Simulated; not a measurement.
# ClLuO4Bi2, a composed functional: a self-consistent calculation at fixed positions

Program: an electronic-structure code (development build), plane waves with its own PAW datasets. The cell matches entry 1526508 of the Crystallography Open Database, at 0.998 times its volume per atom.

## Input

Lengths are in Å, energies in eV and positions fractional. Keys for the starting density, mixing and convergence are left out.

```yaml
crystal:
  lattice:
    - [3.82057184, 0.0, 0.0]
    - [0.0, 3.82057184, 0.0]
    - [0.0, 0.0, 8.84991218]
  atoms:
    - { symbol: Cl, position: [0.0, 0.0, 0.5] }
    - { symbol: Lu, position: [0.0, 0.0, 0.0] }
    - { symbol: O, position: [0.5, 0.0, 0.848] }
    - { symbol: O, position: [0.0, 0.5, 0.848] }
    - { symbol: O, position: [0.5, 0.0, 0.152] }
    - { symbol: O, position: [0.0, 0.5, 0.152] }
    - { symbol: Bi, position: [0.5, 0.5, 0.7193] }
    - { symbol: Bi, position: [0.5, 0.5, 0.2807] }
kpoints:
  mp_grid: { grid: [5, 5, 2], shift: [0.0, 0.0, 0.5] }
magnetization:
  spin_polarized: false
scf:
  occupations: { method: gaussian, width: 0.0106 }
  lower_state_search: "off"
hamiltonian:
  pseudopotentials: { kind: paw }
  xc: { exchange: r2scan, correlation: pbesol }
basis:
  ecutwfc: 500
```

## Result

- Free energy: -42981.2321 eV per cell, -5372.6540 eV per atom (its zero depends on the PAW datasets)
- Energy extrapolated to zero smearing: -42981.2321 eV per cell
- Valence electrons: 86
- k-points at the start of the run: 6
- Spin: not polarised

Electrons near each atom are the smooth valence density's integral over a sphere (radii in Å: Cl 1.28, Lu 1.40, O 0.95, Bi 1.40). The spheres may overlap, only waves up to 11 Å⁻¹ are summed, and the values aren't ionic charges.

| Atom | Electrons |
|---|---|
| Cl 1 | 6.24 |
| Lu 2 | 22.93 |
| O 3 | 5.77 |
| O 4 | 5.77 |
| O 5 | 5.77 |
| O 6 | 5.77 |
| Bi 7 | 12.71 |
| Bi 8 | 12.71 |

Long-wave Fourier components of the smooth valence density, as its integral over the cell times exp(-iG·r), in electrons:

| h k l | d, Å | Re | Im |
|---|---|---|---|
| 0 0 1 | 8.850 | 25.4 | 0.00 |
| 0 0 2 | 4.425 | -1.20 | 0.00 |
| 0 1 0 | 3.821 | 4.78 | 0.00 |
| 1 0 0 | 3.821 | 4.78 | 0.00 |
| 0 1 1 | 3.508 | 18.0 | 0.00 |
| 0 1 -1 | 3.508 | 18.0 | 0.00 |
| 1 0 1 | 3.508 | 18.0 | 0.00 |
| 1 0 -1 | 3.508 | 18.0 | 0.00 |
| 0 0 3 | 2.950 | 4.71 | 0.00 |
| 0 1 2 | 2.892 | 34.1 | 0.00 |
| 0 1 -2 | 2.892 | 34.1 | 0.00 |
| 1 0 2 | 2.892 | 34.1 | 0.00 |
| 1 0 -2 | 2.892 | 34.1 | 0.00 |
| 1 1 0 | 2.702 | 16.1 | 0.00 |

This state isn't known to be the ground state.
